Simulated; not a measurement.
# SnRbCr3, r2SCAN: a self-consistent calculation at fixed positions

Program: an electronic-structure code (development build), plane waves with its own PAW datasets. The cell is a crystal's, with a point defect. It was generated, and needn't be a real material.

## Input

Lengths are in Å, energies in eV and positions fractional. Keys for the starting density, mixing and convergence are left out.

```yaml
crystal:
  lattice:
    - [4.972803, -0.014734, 0.026958]
    - [-0.014734, 5.010496, 0.008951]
    - [0.026958, 0.008951, 5.05552]
  atoms:
    - { symbol: Sn, position: [0.998025, 0.034464, 0.000816] }
    - { symbol: Rb, position: [0.510829, 0.501592, 0.502634] }
    - { symbol: Cr, position: [0.524451, 0.99427, 0.019044] }
    - { symbol: Cr, position: [0.004912, 0.486919, 0.979999] }
    - { symbol: Cr, position: [0.951241, 0.01102, 0.484275] }
kpoints:
  mp_grid: { grid: [4, 4, 4], shift: [0.0, 0.5, 0.0] }
magnetization:
  spin_polarized: false
scf:
  occupations: { method: gaussian, width: 0.0179 }
  lower_state_search: "off"
hamiltonian:
  pseudopotentials: { kind: paw }
  xc: r2scan
basis:
  ecutwfc: 500
```

## Result

- Free energy: -19451.2990 eV per cell, -3890.2598 eV per atom (its zero depends on the PAW datasets)
- Energy extrapolated to zero smearing: -19451.2980 eV per cell
- Valence electrons: 65
- k-points at the start of the run: 32
- Spin: not polarised

Electrons near each atom are the smooth valence density's integral over a sphere (radii in Å: Sn 1.40, Rb 1.40, Cr 1.40). The spheres may overlap, only waves up to 11 Å⁻¹ are summed, and the values aren't ionic charges.

| Atom | Electrons |
|---|---|
| Sn 1 | 12.91 |
| Rb 2 | 7.51 |
| Cr 3 | 13.04 |
| Cr 4 | 13.08 |
| Cr 5 | 12.98 |

Long-wave Fourier components of the smooth valence density, as its integral over the cell times exp(-iG·r), in electrons:

| h k l | d, Å | Re | Im |
|---|---|---|---|
| 0 0 1 | 5.055 | 16.6 | -1.07 |
| 0 1 0 | 5.010 | 16.4 | -3.76 |
| 1 0 0 | 4.973 | 16.2 | 5.66 |
| 0 1 1 | 3.565 | 4.07 | -5.55 |
| 1 0 1 | 3.564 | 5.28 | -0.64 |
| 0 1 -1 | 3.552 | 3.91 | 1.82 |
| 1 -1 0 | 3.540 | 3.34 | 8.78 |
| 1 0 -1 | 3.526 | 4.12 | -3.41 |
| 1 1 0 | 3.519 | 3.61 | 0.84 |
| 1 -1 1 | 2.907 | -22.1 | 0.57 |
| 1 1 1 | 2.902 | -22.5 | -3.76 |
| 1 -1 -1 | 2.893 | -22.9 | 2.34 |
| 1 1 -1 | 2.874 | -23.2 | -1.92 |
| 0 0 2 | 2.528 | 34.2 | 1.53 |

This state isn't known to be the ground state.
